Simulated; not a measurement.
# Li2NiTeO6, r2SCAN +U: a self-consistent calculation at fixed positions

Program: an electronic-structure code (development build), plane waves with its own PAW datasets. The cell is a known structure type with other elements put in, at an estimated volume. It was generated, and needn't be a real material.

## Input

Lengths are in Å, energies in eV and positions fractional. Keys for the starting density, mixing and convergence are left out.

```yaml
crystal:
  lattice:
    - [5.14509814, 0.0, 0.0]
    - [-2.57254907, 4.45579254, 0.0]
    - [-2.57254907, 1.48526452, 4.59166182]
  atoms:
    - { symbol: Li, position: [0.29, 0.71, 0.87] }
    - { symbol: Li, position: [0.76, 0.24, 0.28] }
    - { symbol: Ni, position: [0.993, 0.007, 0.979] }
    - { symbol: Te, position: [0.5, 0.5, 0.5] }
    - { symbol: O, position: [0.126, 0.278, 0.231] }
    - { symbol: O, position: [0.722, 0.617, 0.231] }
    - { symbol: O, position: [0.383, 0.874, 0.231] }
    - { symbol: O, position: [0.228, 0.386, 0.728] }
    - { symbol: O, position: [0.614, 0.114, 0.728] }
    - { symbol: O, position: [0.886, 0.772, 0.728] }
  symmetry: { detect: false, time_reversal: true }
kpoints:
  mp_grid: { grid: [4, 4, 4], shift: [0.0, 0.0, 0.0] }
magnetization:
  spin_polarized: true
scf:
  occupations: { method: fermi_dirac }
  lower_state_search: "off"
hamiltonian:
  pseudopotentials: { kind: paw }
  xc: r2scan
  hubbard:
    projectors: all-electron-ortho-atomic
    sites: [{ species: Ni, l: d, u_eff: 2.1 }]
basis:
  ecutwfc: 500
```

## Result

- Free energy: -16657.6752 eV per cell, -1665.7675 eV per atom (its zero depends on the PAW datasets)
- Energy extrapolated to zero smearing: -16657.6074 eV per cell
- Valence electrons: 76
- k-points at the start of the run: 36
- Spin: collinear
- Total spin moment of the cell: about 0.0 μB

Electrons near each atom are the smooth valence density's integral over a sphere (radii in Å: Li 1.40, Ni 1.38, Te 1.40, O 0.95). The spheres may overlap, only waves up to 11 Å⁻¹ are summed, and the values aren't ionic charges. The spin moments are the program's own, from other spheres that don't overlap.

| Atom | Electrons | Spin moment, μB |
|---|---|---|
| Li 1 | 3.46 | 0.00 |
| Li 2 | 3.49 | 0.00 |
| Ni 3 | 17.74 | -1.16 |
| Te 4 | 14.79 | -0.02 |
| O 5 | 5.67 | 0.22 |
| O 6 | 5.67 | 0.22 |
| O 7 | 5.67 | 0.22 |
| O 8 | 5.67 | 0.16 |
| O 9 | 5.67 | 0.16 |
| O 10 | 5.67 | 0.16 |

Eigenvalues of the Hubbard occupation matrices (spin up; spin down):

- Ni 3 3d: 0.23 0.23 0.99 0.99 1.00; 0.84 0.84 0.99 0.99 0.99

Long-wave Fourier components of the smooth valence density, as its integral over the cell times exp(-iG·r), in electrons:

| h k l | d, Å | Re | Im |
|---|---|---|---|
| 0 0 1 | 4.592 | 4.21 | 1.40 |
| 0 1 0 | 4.239 | 2.85 | -0.31 |
| 1 0 0 | 4.239 | 2.85 | 0.31 |
| 1 -1 -1 | 4.239 | 2.85 | -0.31 |
| 0 1 1 | 3.741 | 24.5 | 4.76 |
| 1 0 -1 | 3.741 | 24.5 | -4.76 |
| 1 -1 0 | 3.741 | 24.5 | 4.76 |
| 0 1 -1 | 2.725 | 20.3 | -1.34 |
| 1 0 1 | 2.725 | 20.3 | 1.34 |
| 1 -1 -2 | 2.725 | 20.3 | -1.34 |
| 1 1 0 | 2.573 | 12.4 | 0.30 |
| 1 -2 -1 | 2.573 | 12.4 | 0.30 |
| 2 -1 -1 | 2.572 | 12.4 | -0.30 |
| 0 1 2 | 2.343 | 3.42 | 3.41 |

This state isn't known to be the ground state.
